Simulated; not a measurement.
# LaPb2, r2SCAN: a self-consistent calculation at fixed positions

Program: an electronic-structure code (development build), plane waves with its own PAW datasets. The cell is a known structure type with other elements put in, then strained and with its atoms displaced. It was generated, and needn't be a real material.

## Input

Lengths are in Å, energies in eV and positions fractional. Keys for the starting density, mixing and convergence are left out.

```yaml
crystal:
  lattice:
    - [-0.027615, 3.327243, 3.287507]
    - [3.50786, -0.175215, 3.435107]
    - [3.239196, 3.206179, 0.093449]
  atoms:
    - { symbol: La, position: [0.989854, 0.040195, 0.982649] }
    - { symbol: Pb, position: [0.27588, 0.2569, 0.209404] }
    - { symbol: Pb, position: [0.709417, 0.810194, 0.734785] }
kpoints:
  mp_grid: { grid: [5, 5, 5], shift: [0.5, 0.0, 0.5] }
magnetization:
  spin_polarized: false
scf:
  occupations: { method: fermi_dirac }
  lower_state_search: "off"
hamiltonian:
  pseudopotentials: { kind: paw }
  xc: r2scan
basis:
  ecutwfc: 500
```

## Result

- Free energy: -30103.6364 eV per cell, -10034.5455 eV per atom (its zero depends on the PAW datasets)
- Energy extrapolated to zero smearing: -30103.6093 eV per cell
- Valence electrons: 39
- k-points at the start of the run: 63
- Spin: not polarised

Electrons near each atom are the smooth valence density's integral over a sphere (radii in Å: La 1.40, Pb 1.40). The spheres may overlap, only waves up to 11 Å⁻¹ are summed, and the values aren't ionic charges.

| Atom | Electrons |
|---|---|
| La 1 | 8.73 |
| Pb 2 | 12.43 |
| Pb 3 | 12.42 |

Long-wave Fourier components of the smooth valence density, as its integral over the cell times exp(-iG·r), in electrons:

| h k l | d, Å | Re | Im |
|---|---|---|---|
| 0 1 0 | 4.095 | 9.16 | -2.23 |
| 1 0 0 | 3.862 | 1.85 | 0.19 |
| 1 1 1 | 3.824 | 4.94 | -0.47 |
| 0 0 1 | 3.683 | 6.78 | 0.83 |
| 0 1 1 | 3.371 | -11.5 | -0.12 |
| 1 0 1 | 3.345 | -11.4 | -2.81 |
| 1 1 0 | 3.308 | -11.7 | 1.82 |
| 1 -1 0 | 2.485 | 13.3 | 3.67 |
| 1 2 1 | 2.450 | 13.8 | -3.14 |
| 0 1 -1 | 2.366 | 12.6 | -5.05 |
| 2 1 1 | 2.338 | 13.0 | 0.58 |
| 1 0 -1 | 2.282 | 12.1 | -1.40 |
| 1 1 2 | 2.277 | 12.4 | 2.00 |
| 0 2 1 | 2.124 | -2.08 | 0.26 |

This state isn't known to be the ground state.
